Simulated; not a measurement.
# W2Mg2, HSE06: a self-consistent calculation at fixed positions

Program: an electronic-structure code (development build), plane waves with its own PAW datasets. The cell is strained, with displaced atoms. It was generated, and needn't be a real material.

## Input

Lengths are in Å, energies in eV and positions fractional. Keys for the starting density, mixing and convergence are left out.

```yaml
crystal:
  lattice:
    - [4.640165, -0.058303, -0.007705]
    - [-0.070512, 5.530887, 0.033733]
    - [0.019999, 0.028969, 4.866572]
  atoms:
    - { symbol: W, position: [0.004358, 0.190589, 0.253678] }
    - { symbol: W, position: [0.00296, 0.833383, 0.731139] }
    - { symbol: Mg, position: [0.497627, 0.670312, 0.243525] }
    - { symbol: Mg, position: [0.485456, 0.328186, 0.742012] }
kpoints:
  mp_grid: { grid: [3, 2, 3], shift: [0, 0, 0] }
magnetization:
  spin_polarized: false
scf:
  occupations: { method: gaussian, width: 0.0416 }
hamiltonian:
  pseudopotentials: { kind: paw }
  xc: hse06
basis:
  ecutwfc: 420
```

## Result

The hybrid ran on the mesh above. Its free energy and density were then corrected to a 4×3×4 mesh, by adding the change that a PBE run showed between the two meshes.

- Free energy: -24609.0008 eV per cell, -6152.2502 eV per atom (its zero depends on the PAW datasets)
- Valence electrons: 48
- k-points at the start of the run: 10
- Spin: not polarised

Electrons near each atom are the smooth valence density's integral over a sphere (radii in Å: W 1.40, Mg 1.40). The spheres may overlap, only waves up to 11 Å⁻¹ are summed, and the values aren't ionic charges.

| Atom | Electrons |
|---|---|
| W 1 | 11.71 |
| W 2 | 11.70 |
| Mg 3 | 8.66 |
| Mg 4 | 8.67 |

Long-wave Fourier components of the smooth valence density, as its integral over the cell times exp(-iG·r), in electrons:

| h k l | d, Å | Re | Im |
|---|---|---|---|
| 0 1 0 | 5.529 | 1.63 | -0.79 |
| 0 0 1 | 4.866 | -1.63 | -0.08 |
| 1 0 0 | 4.639 | 4.20 | -1.38 |
| 0 1 1 | 3.675 | -2.66 | 1.14 |
| 0 1 -1 | 3.631 | 1.46 | -1.30 |
| 1 -1 0 | 3.599 | 15.4 | 0.79 |
| 1 1 0 | 3.510 | 13.9 | -0.33 |
| 1 0 1 | 3.362 | -0.62 | 0.03 |
| 1 0 -1 | 3.353 | -1.58 | 0.08 |
| 1 -1 -1 | 2.902 | -24.5 | -0.09 |
| 1 -1 1 | 2.886 | 23.4 | 2.27 |
| 1 1 1 | 2.860 | -24.7 | -0.64 |
| 1 1 -1 | 2.834 | 23.6 | -1.52 |
| 0 2 0 | 2.765 | -15.1 | 1.10 |

This state isn't known to be the ground state.
